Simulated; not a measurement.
# Y4P4, a composed functional: a self-consistent calculation at fixed positions

Program: an electronic-structure code (development build), plane waves with its own PAW datasets. The cell is a slab in vacuum. It was generated, and needn't be a real material.

## Input

Lengths are in Å, energies in eV and positions fractional. Keys for the starting density, mixing and convergence are left out.

```yaml
crystal:
  lattice:
    - [4.175859, 0.0, 0.0]
    - [0.004491, -5.803148, 0.0]
    - [0.0, 0.0, 23.50612594]
  atoms:
    - { symbol: "Y", position: [0.162352, 0.270415, 0.36328332] }
    - { symbol: "Y", position: [0.689465, 0.726895, 0.45338281] }
    - { symbol: "Y", position: [0.275238, 0.318539, 0.55649241] }
    - { symbol: "Y", position: [0.812282, 0.782045, 0.63251171] }
    - { symbol: P, position: [0.253484, 0.72532, 0.36160787] }
    - { symbol: P, position: [0.778793, 0.233652, 0.44504154] }
    - { symbol: P, position: [0.186675, 0.79799, 0.54264165] }
    - { symbol: P, position: [0.733578, 0.256501, 0.63839214] }
kpoints:
  mp_grid: { grid: [4, 3, 1], shift: [0.0, 0.0, 0.0] }
magnetization:
  spin_polarized: false
scf:
  occupations: { method: gaussian, width: 0.1849 }
  lower_state_search: "off"
hamiltonian:
  pseudopotentials: { kind: paw }
  xc:
    exchange: { pbe: { weight: 1.0, kappa: 0.632, mu: 0.2415 } }
    correlation: { pbe: { weight: 1.0, beta: 0.047 } }
efield:
  axis: 3
  dipole_correction: true
  amplitude: -0.262
basis:
  ecutwfc: 420
```

## Result

- Free energy: -18506.1654 eV per cell, -2313.2707 eV per atom (its zero depends on the PAW datasets)
- Energy extrapolated to zero smearing: -18506.1467 eV per cell
- Valence electrons: 64
- k-points at the start of the run: 7
- Spin: not polarised

Electrons near each atom are the smooth valence density's integral over a sphere (radii in Å: Y 1.40, P 1.39). The spheres may overlap, only waves up to 11 Å⁻¹ are summed, and the values aren't ionic charges.

| Atom | Electrons |
|---|---|
| Y 1 | 8.87 |
| Y 2 | 8.76 |
| Y 3 | 8.76 |
| Y 4 | 8.80 |
| P 5 | 4.35 |
| P 6 | 4.50 |
| P 7 | 4.52 |
| P 8 | 4.41 |

Long-wave Fourier components of the smooth valence density, as the integral over the cell of the density times exp(-iG·r), in electrons:

| h k l | d, Å | Re | Im |
|---|---|---|---|
| 0 0 1 | 23.506 | -50.6 | 0.13 |
| 0 0 2 | 11.753 | 20.1 | -0.47 |
| 0 0 3 | 7.835 | 7.26 | 0.90 |
| 0 0 4 | 5.877 | -17.2 | -0.98 |
| 0 1 0 | 5.803 | -3.49 | 0.36 |
| 0 1 1 | 5.634 | -0.04 | 0.94 |
| 0 1 -1 | 5.634 | 6.24 | -2.51 |
| 0 1 2 | 5.203 | 1.00 | -0.14 |
| 0 1 -2 | 5.203 | -5.30 | 3.59 |
| 0 0 5 | 4.701 | 10.6 | 0.32 |
| 0 1 3 | 4.663 | 2.26 | -2.28 |
| 0 1 -3 | 4.663 | -0.04 | -2.65 |
| 1 0 0 | 4.176 | 3.99 | 0.26 |
| 0 1 4 | 4.129 | -8.17 | 4.65 |

This state isn't known to be the ground state.
